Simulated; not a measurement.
# Ba4Sn4Cu8Se16, PBE +U: a self-consistent calculation at fixed positions

Program: an electronic-structure code (development build), plane waves with its own PAW datasets. The cell is a slab in vacuum. It was generated, and needn't be a real material.

## Input

Lengths are in Å, energies in eV and positions fractional. Keys for the starting density, mixing and convergence are left out.

```yaml
crystal:
  lattice:
    - [11.616266, 0.0, 0.0]
    - [-0.049659, -6.714465, 0.0]
    - [0.0, 0.0, 28.23711864]
  atoms:
    - { symbol: Ba, position: [0.009268, 0.418111, 0.37448044] }
    - { symbol: Ba, position: [0.005486, 0.979059, 0.58638638] }
    - { symbol: Ba, position: [0.500336, 0.481943, 0.3759661] }
    - { symbol: Ba, position: [0.512036, 0.027773, 0.59438316] }
    - { symbol: Sn, position: [0.758748, 0.037673, 0.31800025] }
    - { symbol: Sn, position: [0.752057, 0.536937, 0.53706039] }
    - { symbol: Sn, position: [0.243389, 0.008346, 0.47451105] }
    - { symbol: Sn, position: [0.283506, 0.548935, 0.68600503] }
    - { symbol: Cu, position: [0.887282, 0.090548, 0.46561412] }
    - { symbol: Cu, position: [0.908765, 0.641059, 0.67715352] }
    - { symbol: Cu, position: [0.149107, 0.917278, 0.34246092] }
    - { symbol: Cu, position: [0.139253, 0.447679, 0.55167207] }
    - { symbol: Cu, position: [0.650577, 0.072519, 0.45356017] }
    - { symbol: Cu, position: [0.657973, 0.638007, 0.67473689] }
    - { symbol: Cu, position: [0.366738, 0.888013, 0.32947032] }
    - { symbol: Cu, position: [0.366468, 0.433605, 0.54615924] }
    - { symbol: Se, position: [0.905341, 0.93066, 0.37958132] }
    - { symbol: Se, position: [0.939301, 0.508715, 0.5961494] }
    - { symbol: Se, position: [0.074434, 0.188006, 0.4864985] }
    - { symbol: Se, position: [0.087522, 0.801137, 0.69302866] }
    - { symbol: Se, position: [0.565847, 0.962981, 0.37129098] }
    - { symbol: Se, position: [0.559995, 0.522836, 0.59250581] }
    - { symbol: Se, position: [0.457425, 0.19957, 0.48024365] }
    - { symbol: Se, position: [0.44486, 0.772517, 0.69897779] }
    - { symbol: Se, position: [0.771093, 0.380203, 0.30102222] }
    - { symbol: Se, position: [0.747113, 0.940466, 0.52726898] }
    - { symbol: Se, position: [0.247015, 0.229841, 0.33136308] }
    - { symbol: Se, position: [0.243002, 0.743151, 0.54757191] }
    - { symbol: Se, position: [0.76035, 0.414202, 0.45635227] }
    - { symbol: Se, position: [0.759683, 0.986597, 0.6603993] }
    - { symbol: Se, position: [0.254142, 0.759325, 0.40693464] }
    - { symbol: Se, position: [0.258621, 0.269795, 0.61510859] }
kpoints:
  mp_grid: { grid: [2, 3, 1], shift: [0.0, 0.0, 0.0] }
magnetization:
  spin_polarized: false
scf:
  occupations: { method: methfessel_paxton, width: 0.0911 }
  lower_state_search: "off"
hamiltonian:
  pseudopotentials: { kind: paw }
  xc: pbe
  hubbard:
    projectors: all-electron-ortho-atomic
    sites: [{ species: Cu, l: d, u_eff: 1.8 }]
efield:
  axis: 3
  dipole_correction: true
  amplitude: -0.107
basis:
  ecutwfc: 420
```

## Result

- Free energy: -188413.9979 eV per cell, -5887.9374 eV per atom (its zero depends on the PAW datasets)
- Energy extrapolated to zero smearing: -188413.9975 eV per cell
- Valence electrons: 504
- k-points at the start of the run: 4
- Spin: not polarised

Electrons near each atom are the smooth valence density's integral over a sphere (radii in Å: Ba 1.40, Sn 1.40, Cu 1.40, Se 1.40). The spheres may overlap, only waves up to 11 Å⁻¹ are summed, and the values aren't ionic charges.

| Atom | Electrons |
|---|---|
| Ba 1 | 7.30 |
| Ba 2 | 7.34 |
| Ba 3 | 7.27 |
| Ba 4 | 7.30 |
| Sn 5 | 12.28 |
| Sn 6 | 12.18 |
| Sn 7 | 12.31 |
| Sn 8 | 12.10 |
| Cu 9 | 18.43 |
| Cu 10 | 18.25 |
| Cu 11 | 18.35 |
| Cu 12 | 18.48 |
| Cu 13 | 18.36 |
| Cu 14 | 18.08 |
| Cu 15 | 18.19 |
| Cu 16 | 18.35 |
| Se 17 | 14.97 |
| Se 18 | 14.95 |
| Se 19 | 15.22 |
| Se 20 | 14.86 |
| Se 21 | 14.96 |
| Se 22 | 14.95 |
| Se 23 | 14.94 |
| Se 24 | 14.96 |
| Se 25 | 15.03 |
| Se 26 | 15.01 |
| Se 27 | 14.94 |
| Se 28 | 15.05 |
| Se 29 | 15.07 |
| Se 30 | 14.77 |
| Se 31 | 15.03 |
| Se 32 | 14.95 |

Eigenvalues of the Hubbard occupation matrices (for one spin):

- Cu 9 3d: 0.97 0.98 0.99 0.99 0.99
- Cu 10 3d: 0.96 0.98 0.99 0.99 1.00
- Cu 11 3d: 0.97 0.98 0.99 0.99 1.00
- Cu 12 3d: 0.97 0.98 0.99 0.99 0.99
- Cu 13 3d: 0.97 0.98 0.98 0.99 0.99
- Cu 14 3d: 0.97 0.98 0.99 0.99 1.00
- Cu 15 3d: 0.98 0.99 0.99 1.00 1.00
- Cu 16 3d: 0.97 0.98 0.99 0.99 0.99

Long-wave Fourier components of the smooth valence density, as its integral over the cell times exp(-iG·r), in electrons:

| h k l | d, Å | Re | Im |
|---|---|---|---|
| 0 0 1 | 28.237 | -362 | 12.6 |
| 0 0 2 | 14.119 | 77.7 | -9.52 |
| 1 0 0 | 11.616 | 5.12 | -2.10 |
| 1 0 1 | 10.742 | -7.86 | 5.10 |
| 1 0 -1 | 10.742 | -2.57 | 0.18 |
| 0 0 3 | 9.412 | 87.5 | 1.76 |
| 1 0 2 | 8.970 | 7.50 | -4.93 |
| 1 0 -2 | 8.970 | 1.52 | 2.21 |
| 1 0 3 | 7.313 | 11.1 | -4.09 |
| 1 0 -3 | 7.313 | -15.9 | -6.23 |
| 0 0 4 | 7.059 | -40.3 | -11.2 |
| 0 1 0 | 6.715 | 26.5 | 18.0 |
| 0 1 1 | 6.532 | -74.6 | -63.9 |
| 0 1 -1 | 6.532 | 34.9 | 89.0 |

This state isn't known to be the ground state.
